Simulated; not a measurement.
# B2Ga4, a composed functional: a self-consistent calculation at fixed positions

Program: an electronic-structure code (development build), plane waves with its own PAW datasets. The cell is a known structure type with other elements put in, at an estimated volume, with no exact symmetry. It was generated, and needn't be a real material.

## Input

Lengths are in Å, energies in eV and positions fractional. Keys for the starting density, mixing and convergence are left out.

```yaml
crystal:
  lattice:
    - [4.207484, 0.08237347, 0.06019905]
    - [-2.03240392, 3.56422958, -0.08460179]
    - [0.09677978, -0.10117443, 6.73672184]
  atoms:
    - { symbol: B, position: [0.932318, 0.006886, 0.259898] }
    - { symbol: B, position: [0.983661, 0.986282, 0.731018] }
    - { symbol: Ga, position: [0.319288, 0.614519, 0.429367] }
    - { symbol: Ga, position: [0.657664, 0.434208, 0.983071] }
    - { symbol: Ga, position: [0.287278, 0.636838, 0.046051] }
    - { symbol: Ga, position: [0.655491, 0.338804, 0.557344] }
kpoints:
  mp_grid: { grid: [5, 5, 3], shift: [0.5, 0.5, 0.5] }
magnetization:
  spin_polarized: false
scf:
  occupations: { method: fermi_dirac }
  lower_state_search: "off"
hamiltonian:
  pseudopotentials: { kind: paw }
  xc: { exchange: b88, correlation: lda }
basis:
  ecutwfc: 420
```

## Result

- Free energy: -15622.2090 eV per cell, -2603.7015 eV per atom (its zero depends on the PAW datasets)
- Energy extrapolated to zero smearing: -15622.1665 eV per cell
- Valence electrons: 58
- k-points at the start of the run: 38
- Spin: not polarised

Electrons near each atom are the smooth valence density's integral over a sphere (radii in Å: B 1.15, Ga 1.40). The spheres may overlap, only waves up to 11 Å⁻¹ are summed, and the values aren't ionic charges.

| Atom | Electrons |
|---|---|
| B 1 | 2.23 |
| B 2 | 2.13 |
| Ga 3 | 12.09 |
| Ga 4 | 12.20 |
| Ga 5 | 12.27 |
| Ga 6 | 12.01 |

Long-wave Fourier components of the smooth valence density, as its integral over the cell times exp(-iG·r), in electrons:

| h k l | d, Å | Re | Im |
|---|---|---|---|
| 0 0 1 | 6.732 | 0.90 | -3.05 |
| 1 0 0 | 3.696 | -14.4 | -1.28 |
| 0 1 0 | 3.602 | -25.0 | 1.73 |
| 1 -1 0 | 3.569 | -7.74 | -0.47 |
| 0 0 2 | 3.366 | 27.8 | -2.31 |
| 1 0 1 | 3.253 | -8.42 | -0.57 |
| 1 0 -1 | 3.226 | 10.5 | -0.62 |
| 0 1 -1 | 3.218 | -11.4 | 2.86 |
| 1 -1 1 | 3.208 | 12.7 | -0.42 |
| 0 1 1 | 3.136 | 4.01 | 6.95 |
| 1 -1 -1 | 3.102 | -8.51 | -3.64 |
| 1 0 2 | 2.501 | -8.85 | 0.32 |
| 1 -1 2 | 2.500 | -14.0 | -0.21 |
| 0 1 -2 | 2.498 | -16.0 | 0.78 |

This state isn't known to be the ground state.
